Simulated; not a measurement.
# N6Mg6B2, r2SCAN: a self-consistent calculation at fixed positions

Program: an electronic-structure code (development build), plane waves with its own PAW datasets. The cell is strained, with displaced atoms. It was generated, and needn't be a real material.

## Input

Lengths are in Å, energies in eV and positions fractional. Keys for the starting density, mixing and convergence are left out.

```yaml
crystal:
  lattice:
    - [1.77023, 2.987529, 0.029191]
    - [-1.733922, 2.966572, 0.028496]
    - [0.003143, 0.150675, 15.198734]
  atoms:
    - { symbol: "N", position: [0.354209, 0.334415, 0.245814] }
    - { symbol: "N", position: [0.656507, 0.655994, 0.748303] }
    - { symbol: "N", position: [0.993306, 0.002378, 0.081221] }
    - { symbol: "N", position: [0.010376, 0.010083, 0.58109] }
    - { symbol: "N", position: [0.018717, 0.980425, 0.413424] }
    - { symbol: "N", position: [0.008, 0.006511, 0.915587] }
    - { symbol: Mg, position: [0.341513, 0.317076, 0.119102] }
    - { symbol: Mg, position: [0.656648, 0.673379, 0.619003] }
    - { symbol: Mg, position: [0.342125, 0.32015, 0.374595] }
    - { symbol: Mg, position: [0.669455, 0.653076, 0.87655] }
    - { symbol: Mg, position: [0.971861, 0.991939, 0.254307] }
    - { symbol: Mg, position: [0.99927, 0.997833, 0.74875] }
    - { symbol: B, position: [0.996636, 0.013064, 0.998654] }
    - { symbol: B, position: [0.973127, 0.029464, 0.50219] }
kpoints:
  mp_grid: { grid: [6, 6, 2], shift: [0.5, 0.0, 0.5] }
magnetization:
  spin_polarized: false
scf:
  occupations: { method: fermi_dirac }
  lower_state_search: "off"
hamiltonian:
  pseudopotentials: { kind: paw }
  xc: r2scan
basis:
  ecutwfc: 500
```

## Result

- Free energy: -14193.1258 eV per cell, -1013.7947 eV per atom (its zero depends on the PAW datasets)
- Energy extrapolated to zero smearing: -14193.1258 eV per cell
- Valence electrons: 96
- k-points at the start of the run: 36
- Spin: not polarised

Electrons near each atom are the smooth valence density's integral over a sphere (radii in Å: N 1.02, Mg 1.40, B 1.15). The spheres may overlap, only waves up to 11 Å⁻¹ are summed, and the values aren't ionic charges.

| Atom | Electrons |
|---|---|
| N 1 | 5.10 |
| N 2 | 5.09 |
| N 3 | 5.36 |
| N 4 | 5.43 |
| N 5 | 5.23 |
| N 6 | 5.35 |
| Mg 7 | 9.75 |
| Mg 8 | 9.71 |
| Mg 9 | 9.78 |
| Mg 10 | 9.74 |
| Mg 11 | 9.83 |
| Mg 12 | 9.76 |
| B 13 | 5.08 |
| B 14 | 4.91 |

Long-wave Fourier components of the smooth valence density, as the integral over the cell of the density times exp(-iG·r), in electrons:

| h k l | d, Å | Re | Im |
|---|---|---|---|
| 0 0 1 | 15.197 | -0.13 | -0.10 |
| 0 0 2 | 7.598 | -12.2 | 0.30 |
| 0 0 3 | 5.066 | 1.07 | 0.30 |
| 0 0 4 | 3.799 | -11.7 | -2.51 |
| 0 0 5 | 3.039 | -1.20 | 0.78 |
| 1 0 0 | 3.036 | 11.7 | 1.20 |
| 0 1 0 | 3.004 | 13.9 | -0.79 |
| 1 0 1 | 2.983 | -21.2 | 0.80 |
| 1 1 0 | 2.977 | 13.9 | 0.37 |
| 1 0 -1 | 2.971 | 21.4 | -0.49 |
| 0 1 1 | 2.952 | -23.4 | -2.14 |
| 0 1 -1 | 2.941 | 22.0 | 0.07 |
| 1 1 1 | 2.932 | 25.4 | 1.20 |
| 1 1 -1 | 2.910 | -25.5 | -0.55 |

This state isn't known to be the ground state.
